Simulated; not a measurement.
# Si2O5Na4, PBE: a self-consistent calculation at fixed positions

Program: an electronic-structure code (development build), plane waves with its own PAW datasets. The cell is a crystal's, with a point defect. It was generated, and needn't be a real material.

## Input

Lengths are in Å, energies in eV and positions fractional. Keys for the starting density, mixing and convergence are left out.

```yaml
crystal:
  lattice:
    - [0.246468, 5.93587, -0.003893]
    - [5.250482, -2.754425, -0.060749]
    - [0.057827, 0.003111, -5.016969]
  atoms:
    - { symbol: Si, position: [0.137635, 0.98185, 0.440415] }
    - { symbol: Si, position: [0.824175, 0.986225, 0.930473] }
    - { symbol: O, position: [0.425243, 0.269477, 0.483918] }
    - { symbol: O, position: [0.580276, 0.730871, 0.010039] }
    - { symbol: O, position: [0.140253, 0.72671, 0.478828] }
    - { symbol: O, position: [0.845497, 0.268086, 0.011747] }
    - { symbol: Na, position: [0.48044, 0.298029, 0.995572] }
    - { symbol: Na, position: [0.496611, 0.664977, 0.495092] }
    - { symbol: Na, position: [0.176216, 0.683287, 0.003986] }
    - { symbol: Na, position: [0.831488, 0.335026, 0.471401] }
    - { symbol: O, position: [0.070803, 0.003944, 0.102668] }
kpoints:
  mp_grid: { grid: [4, 4, 4], shift: [0.5, 0.5, 0.0] }
magnetization:
  spin_polarized: false
scf:
  occupations: { method: fermi_dirac, width: 0.0361 }
  lower_state_search: "off"
hamiltonian:
  pseudopotentials: { kind: paw }
  xc: pbe
basis:
  ecutwfc: 420
```

## Result

- Free energy: -10062.9897 eV per cell, -914.8172 eV per atom (its zero depends on the PAW datasets)
- Energy extrapolated to zero smearing: -10062.9897 eV per cell
- Valence electrons: 74
- k-points at the start of the run: 32
- Spin: not polarised

Electrons near each atom are the smooth valence density's integral over a sphere (radii in Å: Si 1.40, O 0.95, Na 1.40). The spheres may overlap, only waves up to 11 Å⁻¹ are summed, and the values aren't ionic charges.

| Atom | Electrons |
|---|---|
| Si 1 | 5.47 |
| Si 2 | 5.79 |
| O 3 | 5.64 |
| O 4 | 5.77 |
| O 5 | 5.87 |
| O 6 | 5.74 |
| Na 7 | 8.42 |
| Na 8 | 8.40 |
| Na 9 | 8.40 |
| Na 10 | 8.40 |
| O 11 | 5.89 |

Long-wave Fourier components of the smooth valence density, as its integral over the cell times exp(-iG·r), in electrons:

| h k l | d, Å | Re | Im |
|---|---|---|---|
| 1 0 0 | 5.371 | -3.72 | -2.84 |
| 0 1 0 | 5.359 | -5.90 | -0.10 |
| 0 0 1 | 5.016 | 4.46 | -6.75 |
| 1 -1 0 | 5.014 | -4.24 | -3.39 |
| 0 1 1 | 3.705 | 5.74 | -2.31 |
| 1 0 1 | 3.687 | 1.12 | -3.17 |
| 1 0 -1 | 3.645 | 4.40 | 3.30 |
| 0 1 -1 | 3.621 | 6.73 | 1.25 |
| 1 -1 -1 | 3.566 | 4.98 | 1.56 |
| 1 -1 1 | 3.527 | 0.59 | 0.06 |
| 1 1 0 | 3.175 | 21.5 | -0.97 |
| 2 -1 0 | 2.961 | -27.1 | -4.04 |
| 1 -2 0 | 2.955 | 22.8 | -2.68 |
| 1 1 1 | 2.708 | -0.84 | 4.23 |

This state isn't known to be the ground state.
